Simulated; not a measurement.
# In2Pt2, r2SCAN: a self-consistent calculation at fixed positions

Program: an electronic-structure code (development build), plane waves with its own PAW datasets. The cell is a known structure type with other elements put in, at an estimated volume. It was generated, and needn't be a real material.

## Input

Lengths are in Å, energies in eV and positions fractional. Keys for the starting density, mixing and convergence are left out.

```yaml
crystal:
  lattice:
    - [0.0, 3.53093, 3.53093]
    - [3.53093, 0.0, 3.53093]
    - [3.53093, 3.53093, 0.0]
  atoms:
    - { symbol: In, position: [0.5, 0.5, 0.5] }
    - { symbol: In, position: [0.75, 0.75, 0.75] }
    - { symbol: Pt, position: [0.0, 0.0, 0.0] }
    - { symbol: Pt, position: [0.25, 0.25, 0.25] }
kpoints:
  mp_grid: { grid: [5, 5, 5], shift: [0.0, 0.0, 0.0] }
magnetization:
  spin_polarized: false
scf:
  occupations: { method: fermi_dirac }
  lower_state_search: "off"
hamiltonian:
  pseudopotentials: { kind: paw }
  xc: r2scan
basis:
  ecutwfc: 500
```

## Result

- Free energy: -36296.9616 eV per cell, -9074.2404 eV per atom (its zero depends on the PAW datasets)
- Energy extrapolated to zero smearing: -36296.9275 eV per cell
- Valence electrons: 62
- k-points at the start of the run: 10
- Spin: not polarised

Electrons near each atom are the smooth valence density's integral over a sphere (radii in Å: In 1.40, Pt 1.40). The spheres may overlap, only waves up to 11 Å⁻¹ are summed, and the values aren't ionic charges.

| Atom | Electrons |
|---|---|
| In 1 | 11.32 |
| In 2 | 11.32 |
| Pt 3 | 16.73 |
| Pt 4 | 16.73 |

Long-wave Fourier components of the smooth valence density, as its integral over the cell times exp(-iG·r), in electrons:

| h k l | d, Å | Re | Im |
|---|---|---|---|
| 0 0 1 | 4.077 | 4.25 | -4.25 |
| 0 1 0 | 4.077 | 4.25 | -4.25 |
| 1 0 0 | 4.077 | 4.25 | -4.25 |
| 1 1 1 | 4.077 | 4.25 | 4.25 |
| 0 1 -1 | 2.497 | 30.3 | 0.00 |
| 1 0 -1 | 2.497 | 30.3 | 0.00 |
| 1 1 2 | 2.497 | 30.3 | 0.00 |
| 1 2 1 | 2.497 | 30.3 | 0.00 |
| 1 -1 0 | 2.497 | 30.3 | 0.00 |
| 2 1 1 | 2.497 | 30.3 | 0.00 |
| 0 1 2 | 2.129 | 1.91 | 1.91 |
| 0 2 1 | 2.129 | 1.91 | 1.91 |
| 1 0 2 | 2.129 | 1.91 | 1.91 |
| 1 1 -1 | 2.129 | 1.91 | -1.91 |

This state isn't known to be the ground state.
